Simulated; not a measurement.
# NaTi, r2SCAN: a self-consistent calculation at fixed positions

Program: an electronic-structure code (development build), plane waves with its own PAW datasets. The cell is a known structure type with other elements put in, at an estimated volume. It was generated, and needn't be a real material.

## Input

Lengths are in Å, energies in eV and positions fractional. Keys for the starting density, mixing and convergence are left out.

```yaml
crystal:
  lattice:
    - [3.246664, 0.0, 0.0]
    - [0.0, 3.246664, 0.0]
    - [0.0, 0.0, 3.246664]
  atoms:
    - { symbol: Na, position: [0.0, 0.0, 0.0] }
    - { symbol: Ti, position: [0.5, 0.5, 0.5] }
kpoints:
  mp_grid: { grid: [6, 6, 6], shift: [0.5, 0.5, 0.5] }
magnetization:
  spin_polarized: false
scf:
  occupations: { method: gaussian, width: 0.0253 }
  lower_state_search: "off"
hamiltonian:
  pseudopotentials: { kind: paw }
  xc: r2scan
basis:
  ecutwfc: 500
```

## Result

- Free energy: -3990.1927 eV per cell, -1995.0964 eV per atom (its zero depends on the PAW datasets)
- Energy extrapolated to zero smearing: -3990.1918 eV per cell
- Valence electrons: 21
- k-points at the start of the run: 10
- Spin: not polarised

Electrons near each atom are the smooth valence density's integral over a sphere (radii in Å: Na 1.40, Ti 1.40). The spheres may overlap, only waves up to 11 Å⁻¹ are summed, and the values aren't ionic charges.

| Atom | Electrons |
|---|---|
| Na 1 | 8.80 |
| Ti 2 | 10.72 |

Long-wave Fourier components of the smooth valence density, as its integral over the cell times exp(-iG·r), in electrons:

| h k l | d, Å | Re | Im |
|---|---|---|---|
| 0 0 1 | 3.247 | -0.81 | 0.00 |
| 0 1 0 | 3.247 | -0.81 | 0.00 |
| 1 0 0 | 3.247 | -0.81 | 0.00 |
| 0 1 1 | 2.296 | 11.5 | 0.00 |
| 0 1 -1 | 2.296 | 11.5 | 0.00 |
| 1 0 1 | 2.296 | 11.5 | 0.00 |
| 1 0 -1 | 2.296 | 11.5 | 0.00 |
| 1 1 0 | 2.296 | 11.5 | 0.00 |
| 1 -1 0 | 2.296 | 11.5 | 0.00 |
| 1 1 1 | 1.875 | 0.63 | 0.00 |
| 1 1 -1 | 1.875 | 0.63 | 0.00 |
| 1 -1 1 | 1.875 | 0.63 | 0.00 |
| 1 -1 -1 | 1.875 | 0.63 | 0.00 |
| 0 0 2 | 1.623 | 8.12 | 0.00 |

This state isn't known to be the ground state.
